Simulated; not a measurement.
# Ca3As2O8, PBE: a self-consistent calculation at fixed positions

Program: an electronic-structure code (development build), plane waves with its own PAW datasets. The cell is a known structure type with other elements put in, at an estimated volume. It was generated, and needn't be a real material.

## Input

Lengths are in Å, energies in eV and positions fractional. Keys for the starting density, mixing and convergence are left out.

```yaml
crystal:
  lattice:
    - [5.391049, 0.0, 0.0]
    - [-2.695524, 4.668786, 0.0]
    - [-2.695524, 1.556262, 6.394698]
  atoms:
    - { symbol: Ca, position: [0.0, 0.0, 0.0] }
    - { symbol: Ca, position: [0.20359, 0.79641, 0.61077] }
    - { symbol: Ca, position: [0.79641, 0.20359, 0.38923] }
    - { symbol: As, position: [0.40508, 0.59492, 0.21524] }
    - { symbol: As, position: [0.59492, 0.40508, 0.78476] }
    - { symbol: O, position: [0.32372, 0.67628, 0.97116] }
    - { symbol: O, position: [0.67628, 0.32372, 0.02884] }
    - { symbol: O, position: [0.27321, 0.24792, 0.2985] }
    - { symbol: O, position: [0.75208, 0.72679, 0.2985] }
    - { symbol: O, position: [0.27321, 0.72679, 0.2985] }
    - { symbol: O, position: [0.24792, 0.27321, 0.7015] }
    - { symbol: O, position: [0.72679, 0.75208, 0.7015] }
    - { symbol: O, position: [0.72679, 0.27321, 0.7015] }
kpoints:
  mp_grid: { grid: [4, 4, 3], shift: [0.5, 0.5, 0.5] }
magnetization:
  spin_polarized: false
scf:
  occupations: { method: fermi_dirac }
  lower_state_search: "off"
hamiltonian:
  pseudopotentials: { kind: paw }
  xc: pbe
basis:
  ecutwfc: 420
```

## Result

- Free energy: -19708.4312 eV per cell, -1516.0332 eV per atom (its zero depends on the PAW datasets)
- Energy extrapolated to zero smearing: -19708.4312 eV per cell
- Valence electrons: 108
- k-points at the start of the run: 16
- Spin: not polarised

Electrons near each atom are the smooth valence density's integral over a sphere (radii in Å: Ca 1.40, As 1.40, O 0.95). The spheres may overlap, only waves up to 11 Å⁻¹ are summed, and the values aren't ionic charges.

| Atom | Electrons |
|---|---|
| Ca 1 | 8.37 |
| Ca 2 | 8.38 |
| Ca 3 | 8.38 |
| As 4 | 18.85 |
| As 5 | 18.85 |
| O 6 | 5.96 |
| O 7 | 5.96 |
| O 8 | 5.94 |
| O 9 | 5.94 |
| O 10 | 5.94 |
| O 11 | 5.94 |
| O 12 | 5.94 |
| O 13 | 5.94 |

Long-wave Fourier components of the smooth valence density, as its integral over the cell times exp(-iG·r), in electrons:

| h k l | d, Å | Re | Im |
|---|---|---|---|
| 0 0 1 | 6.395 | 2.27 | 0.00 |
| 1 0 0 | 4.536 | -16.1 | 0.00 |
| 1 -1 -1 | 4.536 | -16.1 | 0.00 |
| 0 1 0 | 4.536 | -16.1 | 0.00 |
| 1 0 -1 | 4.198 | 8.30 | 0.00 |
| 1 -1 0 | 4.198 | 8.30 | 0.00 |
| 0 1 1 | 4.198 | 8.30 | 0.00 |
| 0 1 -1 | 3.345 | -15.2 | 0.00 |
| 1 0 1 | 3.345 | -15.2 | 0.00 |
| 1 -1 -2 | 3.345 | -15.2 | 0.00 |
| 0 0 2 | 3.197 | -24.9 | 0.00 |
| 1 0 -2 | 2.964 | 26.0 | 0.00 |
| 0 1 2 | 2.964 | 26.0 | 0.00 |
| 1 -1 1 | 2.964 | 26.0 | 0.00 |

This state isn't known to be the ground state.
